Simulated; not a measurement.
# YRbS2, PBE: a self-consistent calculation at fixed positions

Program: an electronic-structure code (development build), plane waves with its own PAW datasets. The cell matches entry 2105804 of the Crystallography Open Database, at 1.015 times its volume per atom.

## Input

Lengths are in Å, energies in eV and positions fractional. Keys for the starting density, mixing and convergence are left out.

```yaml
crystal:
  lattice:
    - [4.064015, 0.0, 0.0]
    - [-2.032008, 3.519547, 0.0]
    - [-2.032008, 1.173182, 7.645803]
  atoms:
    - { symbol: "Y", position: [0.5, 0.5, 0.5] }
    - { symbol: Rb, position: [0.0, 0.0, 0.0] }
    - { symbol: S, position: [0.2309, 0.7691, 0.6927] }
    - { symbol: S, position: [0.7691, 0.2309, 0.3073] }
kpoints:
  mp_grid: { grid: [5, 5, 3], shift: [0.5, 0.5, 0.0] }
magnetization:
  spin_polarized: false
scf:
  occupations: { method: fermi_dirac }
  lower_state_search: "off"
hamiltonian:
  pseudopotentials: { kind: paw }
  xc: pbe
basis:
  ecutwfc: 420
```

## Result

- Free energy: -8927.6770 eV per cell, -2231.9192 eV per atom (its zero depends on the PAW datasets)
- Energy extrapolated to zero smearing: -8927.6770 eV per cell
- Valence electrons: 32
- k-points at the start of the run: 24
- Spin: not polarised

Electrons near each atom are the smooth valence density's integral over a sphere (radii in Å: Y 1.40, Rb 1.40, S 1.32). The spheres may overlap, only waves up to 11 Å⁻¹ are summed, and the values aren't ionic charges.

| Atom | Electrons |
|---|---|
| Y 1 | 8.80 |
| Rb 2 | 7.48 |
| S 3 | 5.39 |
| S 4 | 5.39 |

Long-wave Fourier components of the smooth valence density, as its integral over the cell times exp(-iG·r), in electrons:

| h k l | d, Å | Re | Im |
|---|---|---|---|
| 0 0 1 | 7.646 | -5.57 | 0.00 |
| 0 0 2 | 3.823 | 6.25 | 0.00 |
| 0 1 0 | 3.479 | -0.26 | 0.00 |
| 1 0 0 | 3.479 | -0.26 | 0.00 |
| 1 -1 -1 | 3.479 | -0.26 | 0.00 |
| 0 1 1 | 3.365 | 4.37 | 0.00 |
| 1 -1 0 | 3.365 | 4.38 | 0.00 |
| 1 0 -1 | 3.365 | 4.37 | 0.00 |
| 0 1 -1 | 3.000 | 14.2 | 0.00 |
| 1 0 1 | 3.000 | 14.2 | 0.00 |
| 1 -1 -2 | 3.000 | 14.2 | 0.00 |
| 0 1 2 | 2.792 | 1.62 | 0.00 |
| 1 0 -2 | 2.792 | 1.62 | 0.00 |
| 1 -1 1 | 2.792 | 1.62 | 0.00 |

This state isn't known to be the ground state.
